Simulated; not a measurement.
# Ru2Ge2Nd, r2SCAN: a self-consistent calculation at fixed positions

Program: an electronic-structure code (development build), plane waves with its own PAW datasets. The cell matches entry 1540157 of the Crystallography Open Database, at 0.998 times its volume per atom.

## Input

Lengths are in Å, energies in eV and positions fractional. Keys for the starting density, mixing and convergence are left out.

```yaml
crystal:
  lattice:
    - [0.0, 4.260664, 0.0]
    - [4.260664, 0.0, 0.0]
    - [2.130332, 2.130332, -4.954121]
  atoms:
    - { symbol: Ru, position: [0.75, 0.25, 0.5] }
    - { symbol: Ru, position: [0.25, 0.75, 0.5] }
    - { symbol: Ge, position: [0.38, 0.38, 0.24] }
    - { symbol: Ge, position: [0.62, 0.62, 0.76] }
    - { symbol: Nd, position: [0.0, 0.0, 0.0] }
kpoints:
  mp_grid: { grid: [5, 5, 4], shift: [0.0, 0.0, 0.5] }
magnetization:
  spin_polarized: false
scf:
  occupations: { method: fermi_dirac }
  lower_state_search: standard
hamiltonian:
  pseudopotentials: { kind: paw }
  xc: r2scan
basis:
  ecutwfc: 500
```

## Result

- Free energy: -27733.0496 eV per cell, -5546.6099 eV per atom (its zero depends on the PAW datasets)
- Energy extrapolated to zero smearing: -27732.8671 eV per cell
- Valence electrons: 74
- k-points at the start of the run: 30
- Spin: not polarised

Electrons near each atom are the smooth valence density's integral over a sphere (radii in Å: Ru 1.40, Ge 1.40, Nd 1.40). The spheres may overlap, only waves up to 11 Å⁻¹ are summed, and the values aren't ionic charges.

| Atom | Electrons |
|---|---|
| Ru 1 | 15.31 |
| Ru 2 | 15.31 |
| Ge 3 | 13.48 |
| Ge 4 | 13.48 |
| Nd 5 | 11.48 |

Long-wave Fourier components of the smooth valence density, as its integral over the cell times exp(-iG·r), in electrons:

| h k l | d, Å | Re | Im |
|---|---|---|---|
| 0 0 1 | 4.954 | -14.8 | 0.00 |
| 0 1 0 | 3.914 | -7.48 | 0.00 |
| 0 1 1 | 3.914 | -7.48 | 0.00 |
| 1 0 0 | 3.914 | -7.48 | 0.00 |
| 1 0 1 | 3.914 | -7.48 | 0.00 |
| 1 1 1 | 3.013 | 6.52 | 0.00 |
| 1 -1 0 | 3.013 | 6.52 | 0.00 |
| 0 1 2 | 2.610 | 16.7 | 0.00 |
| 0 1 -1 | 2.610 | 16.7 | 0.00 |
| 1 0 2 | 2.610 | 16.7 | 0.00 |
| 1 0 -1 | 2.610 | 16.7 | 0.00 |
| 1 1 0 | 2.574 | 22.8 | 0.00 |
| 1 1 2 | 2.574 | 22.8 | 0.00 |
| 1 -1 1 | 2.574 | 22.8 | 0.00 |

This state isn't known to be the ground state.
